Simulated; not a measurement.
# Se4Na4K4, PBE: a self-consistent calculation at fixed positions

Program: an electronic-structure code (development build), plane waves with its own PAW datasets. The cell is a slab in vacuum. It was generated, and needn't be a real material.

## Input

Lengths are in Å, energies in eV and positions fractional. Keys for the starting density, mixing and convergence are left out.

```yaml
crystal:
  lattice:
    - [4.798584, 0.0, 0.0]
    - [0.361271, 8.439857, 0.0]
    - [0.0, 0.0, 16.504197]
  atoms:
    - { symbol: Se, position: [0.286645, 0.41538, 0.424513] }
    - { symbol: Se, position: [0.76082, 0.915757, 0.454107] }
    - { symbol: Se, position: [0.244426, 0.104996, 0.195734] }
    - { symbol: Se, position: [0.705591, 0.599494, 0.223497] }
    - { symbol: Na, position: [0.248825, 0.074329, 0.015293] }
    - { symbol: Na, position: [0.763943, 0.571942, 0.397706] }
    - { symbol: Na, position: [0.291668, 0.433327, 0.245776] }
    - { symbol: Na, position: [0.740015, 0.913203, 0.15884] }
    - { symbol: K, position: [0.250438, 0.704497, 0.0893] }
    - { symbol: K, position: [0.743972, 0.195514, 0.335909] }
    - { symbol: K, position: [0.233285, 0.818265, 0.335268] }
    - { symbol: K, position: [0.798546, 0.318097, 0.086385] }
kpoints:
  mp_grid: { grid: [4, 2, 1], shift: [0.5, 0.5, 0.0] }
magnetization:
  spin_polarized: false
scf:
  occupations: { method: fermi_dirac }
  lower_state_search: "off"
hamiltonian:
  pseudopotentials: { kind: paw }
  xc: pbe
basis:
  ecutwfc: 420
```

## Result

- Free energy: -33979.4371 eV per cell, -2831.6198 eV per atom (its zero depends on the PAW datasets)
- Energy extrapolated to zero smearing: -33979.2406 eV per cell
- Valence electrons: 136
- k-points at the start of the run: 4
- Spin: not polarised

Electrons near each atom are the smooth valence density's integral over a sphere (radii in Å: Se 1.40, Na 1.40, K 1.40). The spheres may overlap, only waves up to 11 Å⁻¹ are summed, and the values aren't ionic charges.

| Atom | Electrons |
|---|---|
| Se 1 | 14.89 |
| Se 2 | 14.78 |
| Se 3 | 14.99 |
| Se 4 | 15.05 |
| Na 5 | 8.24 |
| Na 6 | 8.33 |
| Na 7 | 8.42 |
| Na 8 | 8.29 |
| K 9 | 7.85 |
| K 10 | 7.87 |
| K 11 | 7.86 |
| K 12 | 7.85 |

Long-wave Fourier components of the smooth valence density, as the integral over the cell of the density times exp(-iG·r), in electrons:

| h k l | d, Å | Re | Im |
|---|---|---|---|
| 0 0 1 | 16.504 | -9.02 | -88.8 |
| 0 1 0 | 8.440 | -0.31 | 0.49 |
| 0 0 2 | 8.252 | -6.37 | 4.09 |
| 0 1 1 | 7.514 | 11.4 | 0.22 |
| 0 1 -1 | 7.514 | 9.71 | -12.4 |
| 0 1 2 | 5.900 | 9.49 | -11.8 |
| 0 1 -2 | 5.900 | 10.7 | 11.2 |
| 0 0 3 | 5.501 | -15.4 | -22.8 |
| 1 0 0 | 4.794 | -4.82 | -0.17 |
| 0 1 3 | 4.609 | -4.23 | -6.93 |
| 0 1 -3 | 4.609 | -7.73 | -6.02 |
| 1 0 1 | 4.604 | 2.57 | -8.37 |
| 1 0 -1 | 4.604 | 1.58 | -18.3 |
| 1 1 0 | 4.247 | -11.5 | -0.55 |

This state isn't known to be the ground state.
